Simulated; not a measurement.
# I4, r2SCAN: a self-consistent calculation at fixed positions

Program: an electronic-structure code (development build), plane waves with its own PAW datasets. The cell is strained, with displaced atoms. It was generated, and needn't be a real material.

## Input

Lengths are in Å, energies in eV and positions fractional. Keys for the starting density, mixing and convergence are left out.

```yaml
crystal:
  lattice:
    - [3.647912, 2.311923, -0.012493]
    - [3.678379, -2.358414, -0.119016]
    - [0.180051, -0.222547, -9.786389]
  atoms:
    - { symbol: I, position: [0.141896, 0.855225, 0.896769] }
    - { symbol: I, position: [0.330909, 0.662542, 0.381455] }
    - { symbol: I, position: [0.84675, 0.153349, 0.113313] }
    - { symbol: I, position: [0.640306, 0.347527, 0.622592] }
kpoints:
  mp_grid: { grid: [5, 5, 2], shift: [0.0, 0.5, 0.5] }
magnetization:
  spin_polarized: false
scf:
  occupations: { method: fermi_dirac }
  lower_state_search: "off"
hamiltonian:
  pseudopotentials: { kind: paw }
  xc: r2scan
basis:
  ecutwfc: 500
```

## Result

- Free energy: -30111.8968 eV per cell, -7527.9742 eV per atom (its zero depends on the PAW datasets)
- Energy extrapolated to zero smearing: -30111.8967 eV per cell
- Valence electrons: 68
- k-points at the start of the run: 25
- Spin: not polarised

Electrons near each atom are the smooth valence density's integral over a sphere (radii in Å: I 1.40). The spheres may overlap, only waves up to 11 Å⁻¹ are summed, and the values aren't ionic charges.

| Atom | Electrons |
|---|---|
| I 1 | 15.06 |
| I 2 | 15.01 |
| I 3 | 15.06 |
| I 4 | 15.01 |

Long-wave Fourier components of the smooth valence density, as its integral over the cell times exp(-iG·r), in electrons:

| h k l | d, Å | Re | Im |
|---|---|---|---|
| 0 0 1 | 9.774 | 1.57 | -0.49 |
| 0 0 2 | 4.887 | 7.21 | -0.40 |
| 0 1 0 | 3.956 | 1.06 | 0.03 |
| 1 0 0 | 3.915 | 0.93 | -0.72 |
| 0 1 1 | 3.743 | 21.9 | -0.95 |
| 1 1 0 | 3.661 | 46.3 | 1.56 |
| 1 0 -1 | 3.658 | 21.8 | 2.28 |
| 1 0 1 | 3.611 | 18.7 | -0.20 |
| 0 1 -1 | 3.596 | 18.2 | 0.19 |
| 1 1 1 | 3.470 | 0.75 | -1.16 |
| 1 1 -1 | 3.389 | 1.54 | -0.43 |
| 0 0 3 | 3.258 | 4.28 | 0.40 |
| 0 1 2 | 3.166 | -32.1 | 2.31 |
| 1 0 -2 | 3.084 | -31.0 | -3.38 |

This state isn't known to be the ground state.
